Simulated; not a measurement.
# Pd4Pb2La4, HSE06: a self-consistent calculation at fixed positions

Program: an electronic-structure code (development build), plane waves with its own PAW datasets. The cell matches entry 1532870 of the Crystallography Open Database, at 1.022 times its volume per atom.

## Input

Lengths are in Å, energies in eV and positions fractional. Keys for the starting density, mixing and convergence are left out.

```yaml
crystal:
  lattice:
    - [8.008702, 0.0, 0.0]
    - [0.0, 8.008702, 0.0]
    - [0.0, 0.0, 3.962198]
  atoms:
    - { symbol: Pd, position: [0.3767, 0.8767, 0.0] }
    - { symbol: Pd, position: [0.1233, 0.3767, 0.0] }
    - { symbol: Pd, position: [0.6233, 0.1233, 0.0] }
    - { symbol: Pd, position: [0.8767, 0.6233, 0.0] }
    - { symbol: Pb, position: [0.0, 0.0, 0.0] }
    - { symbol: Pb, position: [0.5, 0.5, 0.0] }
    - { symbol: La, position: [0.1778, 0.6778, 0.5] }
    - { symbol: La, position: [0.3222, 0.1778, 0.5] }
    - { symbol: La, position: [0.8222, 0.3222, 0.5] }
    - { symbol: La, position: [0.6778, 0.8222, 0.5] }
kpoints:
  mp_grid: { grid: [1, 1, 3], shift: [0, 0, 0] }
magnetization:
  spin_polarized: false
scf:
  occupations: { method: gaussian, width: 0.0171 }
hamiltonian:
  pseudopotentials: { kind: paw }
  xc: hse06
basis:
  ecutwfc: 420
```

## Result

The hybrid ran on the mesh above. Its free energy and density were then corrected to a 3×3×5 mesh, by adding the change that a PBE run showed between the two meshes.

- Free energy: -76749.5552 eV per cell, -7674.9555 eV per atom (its zero depends on the PAW datasets)
- Valence electrons: 144
- k-points at the start of the run: 2
- Spin: not polarised

Electrons near each atom are the smooth valence density's integral over a sphere (radii in Å: Pd 1.40, Pb 1.40, La 1.40). The spheres may overlap, only waves up to 11 Å⁻¹ are summed, and the values aren't ionic charges.

| Atom | Electrons |
|---|---|
| Pd 1 | 17.38 |
| Pd 2 | 17.38 |
| Pd 3 | 17.38 |
| Pd 4 | 17.38 |
| Pb 5 | 12.07 |
| Pb 6 | 12.07 |
| La 7 | 8.16 |
| La 8 | 8.16 |
| La 9 | 8.16 |
| La 10 | 8.16 |

Long-wave Fourier components of the smooth valence density, as its integral over the cell times exp(-iG·r), in electrons:

| h k l | d, Å | Re | Im |
|---|---|---|---|
| 1 1 0 | 5.663 | -15.5 | 0.00 |
| 1 -1 0 | 5.663 | -15.5 | 0.00 |
| 0 2 0 | 4.004 | 5.92 | 0.00 |
| 2 0 0 | 4.004 | 5.92 | 0.00 |
| 0 0 1 | 3.962 | 51.9 | 0.00 |
| 1 2 0 | 3.582 | 22.4 | 0.00 |
| 1 -2 0 | 3.582 | -22.4 | 0.00 |
| 2 1 0 | 3.582 | -22.4 | 0.00 |
| 2 -1 0 | 3.582 | 22.4 | 0.00 |
| 1 1 1 | 3.247 | -5.75 | 0.00 |
| 1 1 -1 | 3.247 | -5.75 | 0.00 |
| 1 -1 1 | 3.247 | -5.75 | 0.00 |
| 1 -1 -1 | 3.247 | -5.75 | 0.00 |
| 2 2 0 | 2.832 | 19.4 | 0.00 |

This state isn't known to be the ground state.
